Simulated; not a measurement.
# La2Se4V2O2, a composed functional: a self-consistent calculation at fixed positions

Program: an electronic-structure code (development build), plane waves with its own PAW datasets. The cell is strained, with displaced atoms. It was generated, and needn't be a real material.

## Input

Lengths are in Å, energies in eV and positions fractional. Keys for the starting density, mixing and convergence are left out.

```yaml
crystal:
  lattice:
    - [-0.004377, 3.910572, 0.015478]
    - [5.886205, -1.961883, 0.004802]
    - [0.010299, -0.033637, -8.482611]
  atoms:
    - { symbol: La, position: [0.201417, 0.441418, 0.790263] }
    - { symbol: La, position: [0.762684, 0.523073, 0.183947] }
    - { symbol: Se, position: [0.945242, 0.89541, 0.82918] }
    - { symbol: Se, position: [0.04812, 0.091333, 0.213135] }
    - { symbol: Se, position: [0.622733, 0.283675, 0.529467] }
    - { symbol: Se, position: [0.317764, 0.707952, 0.47071] }
    - { symbol: V, position: [0.522139, 0.012195, 0.006635] }
    - { symbol: V, position: [0.975693, 0.999337, 0.500681] }
    - { symbol: O, position: [0.634274, 0.321806, 0.941289] }
    - { symbol: O, position: [0.29999, 0.67572, 0.058764] }
kpoints:
  mp_grid: { grid: [5, 3, 2], shift: [0.5, 0.5, 0.5] }
magnetization:
  spin_polarized: false
scf:
  occupations: { method: fermi_dirac }
  lower_state_search: "off"
hamiltonian:
  pseudopotentials: { kind: paw }
  xc: { exchange: b88, correlation: pbe }
basis:
  ecutwfc: 420
```

## Result

- Free energy: -41456.6197 eV per cell, -4145.6620 eV per atom (its zero depends on the PAW datasets)
- Energy extrapolated to zero smearing: -41456.3927 eV per cell
- Valence electrons: 124
- k-points at the start of the run: 15
- Spin: not polarised

Electrons near each atom are the smooth valence density's integral over a sphere (radii in Å: La 1.40, Se 1.40, V 1.40, O 0.95). The spheres may overlap, only waves up to 11 Å⁻¹ are summed, and the values aren't ionic charges.

| Atom | Electrons |
|---|---|
| La 1 | 8.21 |
| La 2 | 8.25 |
| Se 3 | 15.12 |
| Se 4 | 15.14 |
| Se 5 | 15.11 |
| Se 6 | 15.08 |
| V 7 | 12.41 |
| V 8 | 12.01 |
| O 9 | 5.73 |
| O 10 | 5.67 |

Long-wave Fourier components of the smooth valence density, as its integral over the cell times exp(-iG·r), in electrons:

| h k l | d, Å | Re | Im |
|---|---|---|---|
| 0 0 1 | 8.482 | -2.15 | -1.38 |
| 0 1 0 | 5.884 | 18.7 | -1.77 |
| 0 1 -1 | 4.837 | 7.81 | 3.20 |
| 0 1 1 | 4.833 | 2.33 | -0.51 |
| 0 0 2 | 4.241 | 23.7 | 2.50 |
| 1 -1 0 | 3.713 | 2.62 | -2.18 |
| 1 0 0 | 3.708 | 6.58 | -0.19 |
| 0 1 -2 | 3.442 | 13.1 | -1.73 |
| 0 1 2 | 3.439 | -7.19 | 5.99 |
| 1 -1 -1 | 3.411 | -2.74 | -1.39 |
| 1 0 -1 | 3.408 | 3.64 | 4.35 |
| 1 -1 1 | 3.393 | 3.62 | -0.75 |
| 1 0 1 | 3.388 | -5.09 | 2.30 |
| 0 2 0 | 2.942 | 5.51 | -0.22 |

This state isn't known to be the ground state.
